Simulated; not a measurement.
# Sn3S3, a composed functional: a self-consistent calculation at fixed positions

Program: an electronic-structure code (development build), plane waves with its own PAW datasets. The cell is a known structure type with other elements put in, at an estimated volume. It was generated, and needn't be a real material.

## Input

Lengths are in Å, energies in eV and positions fractional. Keys for the starting density, mixing and convergence are left out.

```yaml
crystal:
  lattice:
    - [2.852607, 4.940859, 0.0]
    - [-2.852607, 4.940859, 0.0]
    - [0.0, 0.0, 4.449224]
  atoms:
    - { symbol: Sn, position: [0.5, 0.5, 0.0] }
    - { symbol: Sn, position: [0.5, 0.0, 0.0] }
    - { symbol: Sn, position: [0.0, 0.5, 0.0] }
    - { symbol: S, position: [0.3333, 0.3334, 0.5] }
    - { symbol: S, position: [0.6666, 0.6667, 0.5] }
    - { symbol: S, position: [0.0, 0.0, 0.0] }
kpoints:
  mp_grid: { grid: [2, 2, 3], shift: [0, 0, 0] }
magnetization:
  spin_polarized: false
scf:
  occupations: { method: fermi_dirac }
hamiltonian:
  pseudopotentials: { kind: paw }
  xc:
    exchange: pbe
    correlation: pbe
    exx: [{ coeff: 0.364, omega: 0.832 }, { coeff: 0.056 }]
basis:
  ecutwfc: 420
```

## Result

The hybrid ran on the mesh above. Its free energy and density were then corrected to a 4×4×4 mesh, by adding the change that a PBE run showed between the two meshes.

- Free energy: -20795.1649 eV per cell, -3465.8608 eV per atom (its zero depends on the PAW datasets)
- Valence electrons: 60
- k-points at the start of the run: 6
- Spin: not polarised

Electrons near each atom are the smooth valence density's integral over a sphere (radii in Å: Sn 1.40, S 1.32). The spheres may overlap, only waves up to 11 Å⁻¹ are summed, and the values aren't ionic charges.

| Atom | Electrons |
|---|---|
| Sn 1 | 12.30 |
| Sn 2 | 12.30 |
| Sn 3 | 12.30 |
| S 4 | 5.36 |
| S 5 | 5.36 |
| S 6 | 5.27 |

Long-wave Fourier components of the smooth valence density, as its integral over the cell times exp(-iG·r), in electrons:

| h k l | d, Å | Re | Im |
|---|---|---|---|
| 0 1 0 | 4.941 | -11.0 | 0.00 |
| 1 0 0 | 4.941 | -11.0 | 0.00 |
| 1 1 0 | 4.941 | -10.9 | 0.00 |
| 0 0 1 | 4.449 | 27.2 | 0.00 |
| 0 1 1 | 3.306 | -2.74 | 0.00 |
| 0 1 -1 | 3.306 | -2.74 | 0.00 |
| 1 0 1 | 3.306 | -2.74 | 0.00 |
| 1 0 -1 | 3.306 | -2.74 | 0.00 |
| 1 1 1 | 3.306 | -2.74 | 0.00 |
| 1 1 -1 | 3.306 | -2.74 | 0.00 |
| 1 -1 0 | 2.853 | -0.39 | 0.00 |
| 1 2 0 | 2.853 | -0.39 | 0.00 |
| 2 1 0 | 2.853 | -0.39 | 0.00 |
| 0 2 0 | 2.470 | 20.2 | 0.00 |

This state isn't known to be the ground state.
